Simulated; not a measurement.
# Pd12V4, PBE: a self-consistent calculation at fixed positions

Program: an electronic-structure code (development build), plane waves with its own PAW datasets. The cell is strained, with displaced atoms. It was generated, and needn't be a real material.

## Input

Lengths are in Å, energies in eV and positions fractional. Keys for the starting density, mixing and convergence are left out.

```yaml
crystal:
  lattice:
    - [-1.848334, 5.6797, 3.77046]
    - [5.428922, -1.822215, 3.607145]
    - [1.948991, 1.922872, -3.764635]
  atoms:
    - { symbol: Pd, position: [0.233141, 0.243292, 0.46147] }
    - { symbol: Pd, position: [0.252785, 0.736353, 0.952782] }
    - { symbol: Pd, position: [0.720554, 0.255346, 0.994769] }
    - { symbol: Pd, position: [0.761017, 0.734822, 0.477763] }
    - { symbol: Pd, position: [0.358337, 0.130311, 0.999] }
    - { symbol: Pd, position: [0.375138, 0.614911, 0.493303] }
    - { symbol: Pd, position: [0.889542, 0.126156, 0.496946] }
    - { symbol: Pd, position: [0.847376, 0.621766, 0.974589] }
    - { symbol: Pd, position: [0.151048, 0.401926, 0.027726] }
    - { symbol: Pd, position: [0.083052, 0.875427, 0.503283] }
    - { symbol: Pd, position: [0.615444, 0.379948, 0.52493] }
    - { symbol: Pd, position: [0.62387, 0.884901, 0.013211] }
    - { symbol: V, position: [0.972586, 0.998991, 0.99087] }
    - { symbol: V, position: [0.987035, 0.501548, 0.478889] }
    - { symbol: V, position: [0.519921, 0.015378, 0.495846] }
    - { symbol: V, position: [0.503441, 0.526498, 0.001341] }
kpoints:
  mp_grid: { grid: [3, 3, 4], shift: [0.0, 0.5, 0.0] }
magnetization:
  spin_polarized: false
scf:
  occupations: { method: fermi_dirac }
  lower_state_search: "off"
hamiltonian:
  pseudopotentials: { kind: paw }
  xc: pbe
basis:
  ecutwfc: 420
```

## Result

- Free energy: -95321.5744 eV per cell, -5957.5984 eV per atom (its zero depends on the PAW datasets)
- Energy extrapolated to zero smearing: -95321.3646 eV per cell
- Valence electrons: 268
- k-points at the start of the run: 19
- Spin: not polarised

Electrons near each atom are the smooth valence density's integral over a sphere (radii in Å: Pd 1.40, V 1.40). The spheres may overlap, only waves up to 11 Å⁻¹ are summed, and the values aren't ionic charges.

| Atom | Electrons |
|---|---|
| Pd 1 | 17.81 |
| Pd 2 | 17.78 |
| Pd 3 | 17.78 |
| Pd 4 | 18.02 |
| Pd 5 | 17.69 |
| Pd 6 | 17.82 |
| Pd 7 | 17.86 |
| Pd 8 | 17.88 |
| Pd 9 | 17.83 |
| Pd 10 | 17.92 |
| Pd 11 | 17.88 |
| Pd 12 | 17.84 |
| V 13 | 12.44 |
| V 14 | 12.51 |
| V 15 | 12.33 |
| V 16 | 12.72 |

Long-wave Fourier components of the smooth valence density, as the integral over the cell of the density times exp(-iG·r), in electrons:

| h k l | d, Å | Re | Im |
|---|---|---|---|
| 1 0 0 | 6.777 | -0.64 | 4.89 |
| 0 1 0 | 6.497 | -5.52 | 1.11 |
| 1 -1 0 | 5.221 | 11.1 | 0.22 |
| 0 0 1 | 4.415 | -0.21 | -1.55 |
| 1 1 0 | 4.293 | 0.45 | 7.38 |
| 1 0 -1 | 4.202 | -8.76 | -0.74 |
| 0 1 -1 | 4.152 | 4.55 | 2.86 |
| 1 1 -1 | 3.724 | -15.7 | -12.2 |
| 2 0 0 | 3.388 | -15.0 | -1.94 |
| 1 -1 1 | 3.382 | -9.33 | -3.73 |
| 1 -1 -1 | 3.361 | -24.7 | 9.12 |
| 1 0 1 | 3.342 | -11.7 | -3.52 |
| 0 1 1 | 3.297 | -6.07 | 2.20 |
| 2 -1 0 | 3.275 | 18.7 | -2.67 |

This state isn't known to be the ground state.
